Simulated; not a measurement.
# F4Sn4Sr4, r2SCAN: a self-consistent calculation at fixed positions

Program: an electronic-structure code (development build), plane waves with its own PAW datasets. The cell is a known structure type with other elements put in, then strained and with its atoms displaced. It was generated, and needn't be a real material.

## Input

Lengths are in Å, energies in eV and positions fractional. Keys for the starting density, mixing and convergence are left out.

```yaml
crystal:
  lattice:
    - [7.199769, 0.025173, -0.028801]
    - [0.015507, 4.471773, 0.016653]
    - [-0.030138, 0.028288, 7.479348]
  atoms:
    - { symbol: F, position: [0.295795, 0.247257, 0.391745] }
    - { symbol: F, position: [0.195914, 0.746362, 0.88165] }
    - { symbol: F, position: [0.805247, 0.247764, 0.101328] }
    - { symbol: F, position: [0.708473, 0.737939, 0.607233] }
    - { symbol: Sn, position: [0.166539, 0.257799, 0.063529] }
    - { symbol: Sn, position: [0.339867, 0.744656, 0.574036] }
    - { symbol: Sn, position: [0.651935, 0.248568, 0.419411] }
    - { symbol: Sn, position: [0.843409, 0.756104, 0.924427] }
    - { symbol: Sr, position: [0.016994, 0.238594, 0.683994] }
    - { symbol: Sr, position: [0.46577, 0.744089, 0.189379] }
    - { symbol: Sr, position: [0.50675, 0.239672, 0.819949] }
    - { symbol: Sr, position: [0.998354, 0.747492, 0.318654] }
kpoints:
  mp_grid: { grid: [3, 4, 3], shift: [0.5, 0.0, 0.5] }
magnetization:
  spin_polarized: false
scf:
  occupations: { method: gaussian, width: 0.0521 }
  lower_state_search: "off"
hamiltonian:
  pseudopotentials: { kind: paw }
  xc: r2scan
basis:
  ecutwfc: 500
```

## Result

- Free energy: -41611.6897 eV per cell, -3467.6408 eV per atom (its zero depends on the PAW datasets)
- Energy extrapolated to zero smearing: -41611.6809 eV per cell
- Valence electrons: 124
- k-points at the start of the run: 19
- Spin: not polarised

Electrons near each atom are the smooth valence density's integral over a sphere (radii in Å: F 0.96, Sn 1.40, Sr 1.40). The spheres may overlap, only waves up to 11 Å⁻¹ are summed, and the values aren't ionic charges.

| Atom | Electrons |
|---|---|
| F 1 | 6.69 |
| F 2 | 6.70 |
| F 3 | 6.69 |
| F 4 | 6.68 |
| Sn 5 | 12.36 |
| Sn 6 | 12.35 |
| Sn 7 | 12.27 |
| Sn 8 | 12.25 |
| Sr 9 | 8.18 |
| Sr 10 | 8.19 |
| Sr 11 | 8.18 |
| Sr 12 | 8.16 |

Long-wave Fourier components of the smooth valence density, as its integral over the cell times exp(-iG·r), in electrons:

| h k l | d, Å | Re | Im |
|---|---|---|---|
| 0 0 1 | 7.479 | 0.21 | 0.77 |
| 1 0 0 | 7.199 | 0.28 | -3.02 |
| 1 0 -1 | 5.208 | 16.8 | -1.44 |
| 1 0 1 | 5.166 | 16.1 | 1.39 |
| 0 1 0 | 4.472 | -0.23 | -0.02 |
| 0 1 1 | 3.851 | -10.9 | -0.66 |
| 0 1 -1 | 3.825 | 11.5 | -2.16 |
| 1 1 0 | 3.811 | 0.55 | 1.96 |
| 1 -1 0 | 3.787 | 0.10 | -0.39 |
| 0 0 2 | 3.740 | 12.6 | 2.15 |
| 2 0 0 | 3.600 | -13.0 | 1.24 |
| 1 1 1 | 3.398 | -9.43 | -0.27 |
| 1 -1 -1 | 3.393 | 8.99 | -0.75 |
| 1 1 -1 | 3.392 | -10.1 | 2.06 |

This state isn't known to be the ground state.
